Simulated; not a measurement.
# Ba2Cl6Co2, revPBE: a self-consistent calculation at fixed positions

Program: an electronic-structure code (development build), plane waves with its own PAW datasets. The cell is a slab in vacuum. It was generated, and needn't be a real material.

## Input

Lengths are in Å, energies in eV and positions fractional. Keys for the starting density, mixing and convergence are left out.

```yaml
crystal:
  lattice:
    - [6.9537, 0.0, 0.0]
    - [-3.459608, 5.983167, 0.0]
    - [0.0, 0.0, 21.41274719]
  atoms:
    - { symbol: Ba, position: [0.311141, 0.641363, 0.54568088] }
    - { symbol: Ba, position: [0.675016, 0.3392, 0.40499385] }
    - { symbol: Cl, position: [0.16296, 0.823787, 0.39728317] }
    - { symbol: Cl, position: [0.350208, 0.188457, 0.53284489] }
    - { symbol: Cl, position: [0.176777, 0.333061, 0.39695981] }
    - { symbol: Cl, position: [0.810579, 0.139506, 0.52830009] }
    - { symbol: Cl, position: [0.662015, 0.824987, 0.41074126] }
    - { symbol: Cl, position: [0.823229, 0.648092, 0.53268167] }
    - { symbol: Co, position: [0.954594, 0.98018, 0.60304019] }
    - { symbol: Co, position: [0.035971, 0.037243, 0.4545755] }
kpoints:
  mp_grid: { grid: [3, 3, 1], shift: [0.5, 0.5, 0.0] }
magnetization:
  spin_polarized: false
scf:
  occupations: { method: fermi_dirac }
  lower_state_search: "off"
hamiltonian:
  pseudopotentials: { kind: paw }
  xc: revpbe
efield:
  axis: 3
  dipole_correction: true
  amplitude: 0.038
basis:
  ecutwfc: 420
```

## Result

- Free energy: -28674.8526 eV per cell, -2867.4853 eV per atom (its zero depends on the PAW datasets)
- Energy extrapolated to zero smearing: -28674.5648 eV per cell
- Valence electrons: 96
- k-points at the start of the run: 5
- Spin: not polarised

Electrons near each atom are the smooth valence density's integral over a sphere (radii in Å: Ba 1.40, Cl 1.28, Co 1.39). The spheres may overlap, only waves up to 11 Å⁻¹ are summed, and the values aren't ionic charges.

| Atom | Electrons |
|---|---|
| Ba 1 | 7.25 |
| Ba 2 | 7.26 |
| Cl 3 | 6.21 |
| Cl 4 | 6.20 |
| Cl 5 | 6.29 |
| Cl 6 | 6.23 |
| Cl 7 | 6.22 |
| Cl 8 | 6.21 |
| Co 9 | 16.04 |
| Co 10 | 16.45 |

Long-wave Fourier components of the smooth valence density, as its integral over the cell times exp(-iG·r), in electrons:

| h k l | d, Å | Re | Im |
|---|---|---|---|
| 0 0 1 | 21.413 | -84.3 | -5.29 |
| 0 0 2 | 10.706 | 54.3 | 7.78 |
| 0 0 3 | 7.138 | -18.5 | -6.47 |
| 1 0 0 | 6.020 | 28.2 | 1.37 |
| 1 -1 0 | 6.005 | 30.3 | 2.66 |
| 0 1 0 | 5.983 | 27.4 | -1.92 |
| 1 0 1 | 5.795 | -27.6 | 3.03 |
| 1 0 -1 | 5.795 | -21.2 | -5.14 |
| 1 -1 1 | 5.782 | -29.1 | 2.62 |
| 1 -1 -1 | 5.782 | -24.0 | -7.07 |
| 0 1 1 | 5.762 | -26.8 | 7.13 |
| 0 1 -1 | 5.762 | -21.0 | -2.82 |
| 0 0 4 | 5.353 | -10.0 | 2.72 |
| 1 0 2 | 5.247 | 19.5 | -5.00 |

This state isn't known to be the ground state.
